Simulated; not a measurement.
# As2C6N6, PBE: a self-consistent calculation at fixed positions

Program: an electronic-structure code (development build), plane waves with its own PAW datasets. The cell matches entry 2310572 of the Crystallography Open Database, at 1.036 times its volume per atom.

## Input

Lengths are in Å, energies in eV and positions fractional. Keys for the starting density, mixing and convergence are left out.

```yaml
crystal:
  lattice:
    - [4.6493, 3.490769, 0.0]
    - [4.6493, -3.490769, 0.0]
    - [1.753044, 0.0, -8.853521]
  atoms:
    - { symbol: As, position: [0.2904, 0.2904, 0.7384] }
    - { symbol: As, position: [0.7096, 0.7096, 0.2616] }
    - { symbol: C, position: [0.439, 0.019, 0.638] }
    - { symbol: C, position: [0.981, 0.561, 0.362] }
    - { symbol: "N", position: [0.379, 0.987, 0.051] }
    - { symbol: "N", position: [0.013, 0.621, 0.949] }
    - { symbol: C, position: [0.99, 0.236, 0.745] }
    - { symbol: C, position: [0.764, 0.01, 0.255] }
    - { symbol: "N", position: [0.795, 0.221, 0.755] }
    - { symbol: "N", position: [0.779, 0.205, 0.245] }
    - { symbol: "N", position: [0.515, 0.861, 0.557] }
    - { symbol: "N", position: [0.139, 0.485, 0.443] }
    - { symbol: C, position: [0.348, 0.078, 0.93] }
    - { symbol: C, position: [0.922, 0.652, 0.07] }
kpoints:
  mp_grid: { grid: [3, 3, 2], shift: [0.5, 0.5, 0.5] }
magnetization:
  spin_polarized: false
scf:
  occupations: { method: fermi_dirac }
  lower_state_search: "off"
hamiltonian:
  pseudopotentials: { kind: paw }
  xc: pbe
basis:
  ecutwfc: 420
```

## Result

- Free energy: -13511.9701 eV per cell, -965.1407 eV per atom (its zero depends on the PAW datasets)
- Energy extrapolated to zero smearing: -13511.9701 eV per cell
- Valence electrons: 84
- k-points at the start of the run: 6
- Spin: not polarised

Electrons near each atom are the smooth valence density's integral over a sphere (radii in Å: As 1.40, C 1.06, N 1.02). The spheres may overlap, only waves up to 11 Å⁻¹ are summed, and the values aren't ionic charges.

| Atom | Electrons |
|---|---|
| As 1 | 14.56 |
| As 2 | 14.56 |
| C 3 | 4.56 |
| C 4 | 4.56 |
| N 5 | 5.25 |
| N 6 | 5.25 |
| C 7 | 4.79 |
| C 8 | 4.79 |
| N 9 | 5.26 |
| N 10 | 5.26 |
| N 11 | 5.11 |
| N 12 | 5.11 |
| C 13 | 4.67 |
| C 14 | 4.67 |

Long-wave Fourier components of the smooth valence density, as its integral over the cell times exp(-iG·r), in electrons:

| h k l | d, Å | Re | Im |
|---|---|---|---|
| 0 0 1 | 8.854 | 0.07 | 0.00 |
| 0 1 0 | 5.544 | 0.01 | -3.71 |
| 1 0 0 | 5.544 | 0.01 | 3.71 |
| 0 1 1 | 4.970 | 31.6 | 4.17 |
| 1 0 1 | 4.970 | 31.6 | -4.17 |
| 1 1 0 | 4.561 | -34.7 | 0.00 |
| 0 1 -1 | 4.468 | -23.2 | -2.52 |
| 1 0 -1 | 4.468 | -23.2 | 2.52 |
| 0 0 2 | 4.427 | -22.3 | 0.00 |
| 1 1 1 | 4.419 | -1.62 | 0.00 |
| 1 1 -1 | 3.767 | 3.50 | 0.00 |
| 0 1 2 | 3.677 | 0.03 | 5.07 |
| 1 0 2 | 3.677 | 0.03 | -5.07 |
| 1 1 2 | 3.538 | -4.73 | 0.00 |

This state isn't known to be the ground state.
